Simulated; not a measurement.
# SnAs2S6K2Be, r2SCAN: a self-consistent calculation at fixed positions

Program: an electronic-structure code (development build), plane waves with its own PAW datasets. The cell is a crystal's, with a point defect. It was generated, and needn't be a real material.

## Input

Lengths are in Å, energies in eV and positions fractional. Keys for the starting density, mixing and convergence are left out.

```yaml
crystal:
  lattice:
    - [3.445607, 6.145518, 0.13426]
    - [-3.559976, 6.21155, 0.108621]
    - [0.027498, 0.150395, 7.303329]
  atoms:
    - { symbol: Sn, position: [0.948272, 0.02362, 0.983014] }
    - { symbol: As, position: [0.344862, 0.287568, 0.064684] }
    - { symbol: As, position: [0.65616, 0.672281, 0.931867] }
    - { symbol: S, position: [0.119691, 0.169314, 0.215467] }
    - { symbol: S, position: [0.634438, 0.136264, 0.259574] }
    - { symbol: S, position: [0.238502, 0.634341, 0.199078] }
    - { symbol: S, position: [0.918553, 0.717854, 0.762287] }
    - { symbol: S, position: [0.335413, 0.840159, 0.779492] }
    - { symbol: S, position: [0.743155, 0.351919, 0.748119] }
    - { symbol: K, position: [0.382579, 0.364767, 0.586892] }
    - { symbol: K, position: [0.762103, 0.611664, 0.421618] }
    - { symbol: Be, position: [0.079952, 0.008864, 0.439167] }
kpoints:
  mp_grid: { grid: [3, 3, 3], shift: [0.5, 0.0, 0.0] }
magnetization:
  spin_polarized: false
scf:
  occupations: { method: cold, width: 0.2612 }
  lower_state_search: "off"
hamiltonian:
  pseudopotentials: { kind: paw }
  xc: r2scan
basis:
  ecutwfc: 500
```

## Result

- Free energy: -24384.5536 eV per cell, -2032.0461 eV per atom (its zero depends on the PAW datasets)
- Energy extrapolated to zero smearing: -24384.5397 eV per cell
- Valence electrons: 100
- k-points at the start of the run: 14
- Spin: not polarised

Electrons near each atom are the smooth valence density's integral over a sphere (radii in Å: Sn 1.40, As 1.40, S 1.32, K 1.40, Be 1.31). The spheres may overlap, only waves up to 11 Å⁻¹ are summed, and the values aren't ionic charges.

| Atom | Electrons |
|---|---|
| Sn 1 | 12.05 |
| As 2 | 13.91 |
| As 3 | 13.93 |
| S 4 | 5.41 |
| S 5 | 5.30 |
| S 6 | 5.19 |
| S 7 | 5.25 |
| S 8 | 5.29 |
| S 9 | 5.26 |
| K 10 | 7.88 |
| K 11 | 7.84 |
| Be 12 | 1.32 |

Long-wave Fourier components of the smooth valence density, as its integral over the cell times exp(-iG·r), in electrons:

| h k l | d, Å | Re | Im |
|---|---|---|---|
| 0 0 1 | 7.299 | 26.2 | 1.74 |
| 1 1 0 | 6.174 | -1.72 | 1.98 |
| 0 1 0 | 6.143 | -5.98 | -3.00 |
| 1 0 0 | 6.044 | -5.15 | 4.13 |
| 1 1 1 | 4.810 | 10.1 | 2.78 |
| 0 1 1 | 4.730 | -2.74 | -4.35 |
| 1 0 1 | 4.717 | -8.40 | -2.38 |
| 0 1 -1 | 4.670 | 22.4 | 3.05 |
| 1 1 -1 | 4.623 | -6.09 | -5.33 |
| 1 0 -1 | 4.595 | 11.0 | 0.20 |
| 0 0 2 | 3.649 | 10.7 | 1.03 |
| 1 2 0 | 3.578 | 34.5 | -1.19 |
| 2 1 0 | 3.520 | 29.7 | -3.68 |
| 1 -1 0 | 3.502 | 30.9 | -6.45 |

This state isn't known to be the ground state.
